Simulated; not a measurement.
# Hg4As8O24, PBEsol: a self-consistent calculation at fixed positions

Program: an electronic-structure code (development build), plane waves with its own PAW datasets. The cell is disordered. It was generated, and needn't be a real material.

## Input

Lengths are in Å, energies in eV and positions fractional. Keys for the starting density, mixing and convergence are left out.

```yaml
crystal:
  lattice:
    - [7.22003, 0.965042, -0.443234]
    - [0.291791, 7.721353, -0.096684]
    - [0.223397, 0.065714, 7.829279]
  atoms:
    - { symbol: Hg, position: [0.058211, 0.736322, 0.484734] }
    - { symbol: Hg, position: [0.086994, 0.277556, 0.733006] }
    - { symbol: Hg, position: [0.793552, 0.473014, 0.234551] }
    - { symbol: Hg, position: [0.063507, 0.551942, 0.993681] }
    - { symbol: As, position: [0.439232, 0.602263, 0.424065] }
    - { symbol: As, position: [0.65659, 0.796307, 0.064389] }
    - { symbol: As, position: [0.465342, 0.290598, 0.703304] }
    - { symbol: As, position: [0.348193, 0.907662, 0.615189] }
    - { symbol: As, position: [0.38666, 0.300585, 0.039959] }
    - { symbol: As, position: [0.775407, 0.259479, 0.520023] }
    - { symbol: As, position: [0.187189, 0.199651, 0.300295] }
    - { symbol: As, position: [0.809193, 0.72873, 0.752947] }
    - { symbol: O, position: [0.94597, 0.869085, 0.983978] }
    - { symbol: O, position: [0.607511, 0.998136, 0.750952] }
    - { symbol: O, position: [0.113896, 0.920924, 0.244438] }
    - { symbol: O, position: [0.7927, 0.888294, 0.314825] }
    - { symbol: O, position: [0.732811, 0.689879, 0.463599] }
    - { symbol: O, position: [0.634098, 0.517629, 0.663834] }
    - { symbol: O, position: [0.646609, 0.089452, 0.980319] }
    - { symbol: O, position: [0.300697, 0.60407, 0.693341] }
    - { symbol: O, position: [0.53521, 0.873451, 0.373554] }
    - { symbol: O, position: [0.903037, 0.123301, 0.031178] }
    - { symbol: O, position: [0.736336, 0.485047, 0.923375] }
    - { symbol: O, position: [0.897192, 0.103011, 0.280758] }
    - { symbol: O, position: [0.456283, 0.033149, 0.183543] }
    - { symbol: O, position: [0.260426, 0.699016, 0.178712] }
    - { symbol: O, position: [0.394457, 0.996948, 0.900297] }
    - { symbol: O, position: [0.536483, 0.320362, 0.308334] }
    - { symbol: O, position: [0.212074, 0.430236, 0.489425] }
    - { symbol: O, position: [0.515279, 0.117625, 0.454348] }
    - { symbol: O, position: [0.500763, 0.656385, 0.849723] }
    - { symbol: O, position: [0.273318, 0.792676, 0.9462] }
    - { symbol: O, position: [0.771469, 0.958832, 0.554397] }
    - { symbol: O, position: [0.053509, 0.053405, 0.515649] }
    - { symbol: O, position: [0.489826, 0.565869, 0.091869] }
    - { symbol: O, position: [0.081137, 0.88933, 0.772634] }
kpoints:
  mp_grid: { grid: [3, 3, 3], shift: [0.0, 0.0, 0.0] }
magnetization:
  spin_polarized: false
scf:
  occupations: { method: cold, width: 0.0233 }
  lower_state_search: "off"
hamiltonian:
  pseudopotentials: { kind: paw }
  xc: pbesol
basis:
  ecutwfc: 420
```

## Result

- Free energy: -106546.5769 eV per cell, -2959.6271 eV per atom (its zero depends on the PAW datasets)
- Energy extrapolated to zero smearing: -106546.5772 eV per cell
- Valence electrons: 344
- k-points at the start of the run: 14
- Spin: not polarised

Electrons near each atom are the smooth valence density's integral over a sphere (radii in Å: Hg 1.40, As 1.40, O 0.95). The spheres may overlap, only waves up to 11 Å⁻¹ are summed, and the values aren't ionic charges.

| Atom | Electrons |
|---|---|
| Hg 1 | 18.49 |
| Hg 2 | 18.48 |
| Hg 3 | 18.53 |
| Hg 4 | 18.52 |
| As 5 | 13.64 |
| As 6 | 13.57 |
| As 7 | 13.64 |
| As 8 | 13.57 |
| As 9 | 13.66 |
| As 10 | 13.67 |
| As 11 | 13.51 |
| As 12 | 13.63 |
| O 13 | 5.29 |
| O 14 | 5.35 |
| O 15 | 5.28 |
| O 16 | 5.28 |
| O 17 | 5.39 |
| O 18 | 5.41 |
| O 19 | 5.28 |
| O 20 | 5.35 |
| O 21 | 5.32 |
| O 22 | 5.17 |
| O 23 | 5.33 |
| O 24 | 5.27 |
| O 25 | 5.34 |
| O 26 | 5.30 |
| O 27 | 5.31 |
| O 28 | 5.39 |
| O 29 | 5.41 |
| O 30 | 5.31 |
| O 31 | 5.25 |
| O 32 | 5.19 |
| O 33 | 5.34 |
| O 34 | 5.40 |
| O 35 | 5.37 |
| O 36 | 5.29 |

Long-wave Fourier components of the smooth valence density, as the integral over the cell of the density times exp(-iG·r), in electrons:

| h k l | d, Å | Re | Im |
|---|---|---|---|
| 0 0 1 | 7.829 | -14.5 | 2.57 |
| 0 1 0 | 7.615 | -9.03 | 14.1 |
| 1 0 0 | 7.188 | -6.13 | 1.70 |
| 1 1 0 | 5.737 | -11.3 | 3.58 |
| 0 1 1 | 5.465 | -15.4 | 8.31 |
| 0 1 -1 | 5.452 | -9.92 | 1.10 |
| 1 0 -1 | 5.379 | -13.7 | 2.23 |
| 1 0 1 | 5.214 | 7.29 | 2.49 |
| 1 -1 0 | 4.832 | 9.91 | -9.22 |
| 1 1 -1 | 4.680 | -20.1 | 15.5 |
| 1 1 1 | 4.577 | -36.5 | -4.94 |
| 1 -1 -1 | 4.154 | 2.35 | 3.87 |
| 1 -1 1 | 4.071 | -2.26 | -0.14 |
| 0 0 2 | 3.914 | 13.3 | -6.43 |

This state isn't known to be the ground state.
